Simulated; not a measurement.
# TiF6Mn, PBE +U: a self-consistent calculation at fixed positions

Program: an electronic-structure code (development build), plane waves with its own PAW datasets. The cell is a known structure type with other elements put in, at an estimated volume. It was generated, and needn't be a real material.

## Input

Lengths are in Å, energies in eV and positions fractional. Keys for the starting density, mixing and convergence are left out.

```yaml
crystal:
  lattice:
    - [0.0, 4.026132, 4.026132]
    - [4.026132, 0.0, 4.026132]
    - [4.026132, 4.026132, 0.0]
  atoms:
    - { symbol: Ti, position: [0.5, 0.5, 0.5], spin: 1.0 }
    - { symbol: F, position: [0.24318, 0.24318, 0.75682] }
    - { symbol: F, position: [0.75682, 0.75682, 0.24318] }
    - { symbol: F, position: [0.75682, 0.24318, 0.24318] }
    - { symbol: F, position: [0.24318, 0.75682, 0.75682] }
    - { symbol: F, position: [0.24318, 0.75682, 0.24318] }
    - { symbol: F, position: [0.75682, 0.24318, 0.75682] }
    - { symbol: Mn, position: [0.0, 0.0, 0.0], spin: 4.5 }
kpoints:
  mp_grid: { grid: [4, 4, 4], shift: [0.0, 0.0, 0.0] }
magnetization:
  spin_polarized: true
scf:
  occupations: { method: fermi_dirac }
hamiltonian:
  pseudopotentials: { kind: paw }
  xc: pbe
  hubbard:
    projectors: all-electron-ortho-atomic
    sites:
      - { species: Mn, l: d, u_eff: 4.8 }
      - { species: Ti, l: d, u_eff: 4.68 }
    double_counting: amf
basis:
  ecutwfc: 420
```

## Result

- Free energy: -11258.3661 eV per cell, -1407.2958 eV per atom (its zero depends on the PAW datasets)
- Energy extrapolated to zero smearing: -11258.3661 eV per cell
- Valence electrons: 69
- k-points at the start of the run: 36 (the crystal's symmetry wasn't imposed)
- Spin: collinear
- Total spin moment of the cell: about 1.0 μB

Electrons near each atom are the smooth valence density's integral over a sphere (radii in Å: Ti 1.40, F 0.96, Mn 1.40). The spheres may overlap, only waves up to 11 Å⁻¹ are summed, and the values aren't ionic charges. The spin moments are the program's own, from other spheres that don't overlap.

| Atom | Electrons | Spin moment, μB |
|---|---|---|
| Ti 1 | 10.85 | 0.69 |
| F 2 | 6.71 | 0.02 |
| F 3 | 6.71 | 0.02 |
| F 4 | 6.71 | 0.02 |
| F 5 | 6.71 | 0.02 |
| F 6 | 6.72 | 0.02 |
| F 7 | 6.72 | 0.02 |
| Mn 8 | 14.73 | 0.01 |

Long-wave Fourier components of the smooth valence density, as the integral over the cell of the density times exp(-iG·r), in electrons:

| h k l | d, Å | Re | Im |
|---|---|---|---|
| 0 0 1 | 4.649 | 4.77 | 0.00 |
| 0 1 0 | 4.649 | 4.73 | 0.00 |
| 1 0 0 | 4.649 | 4.77 | 0.00 |
| 1 1 1 | 4.649 | 4.73 | 0.00 |
| 0 1 1 | 4.026 | 32.4 | 0.00 |
| 1 0 1 | 4.026 | 32.3 | 0.00 |
| 1 1 0 | 4.026 | 32.4 | 0.00 |
| 0 1 -1 | 2.847 | 6.01 | 0.00 |
| 1 0 -1 | 2.847 | 5.93 | 0.00 |
| 1 1 2 | 2.847 | 6.01 | 0.00 |
| 1 -1 0 | 2.847 | 6.01 | 0.00 |
| 1 2 1 | 2.847 | 6.18 | 0.00 |
| 2 1 1 | 2.847 | 6.01 | 0.00 |
| 0 1 2 | 2.428 | 2.43 | 0.00 |

This state isn't known to be the ground state.
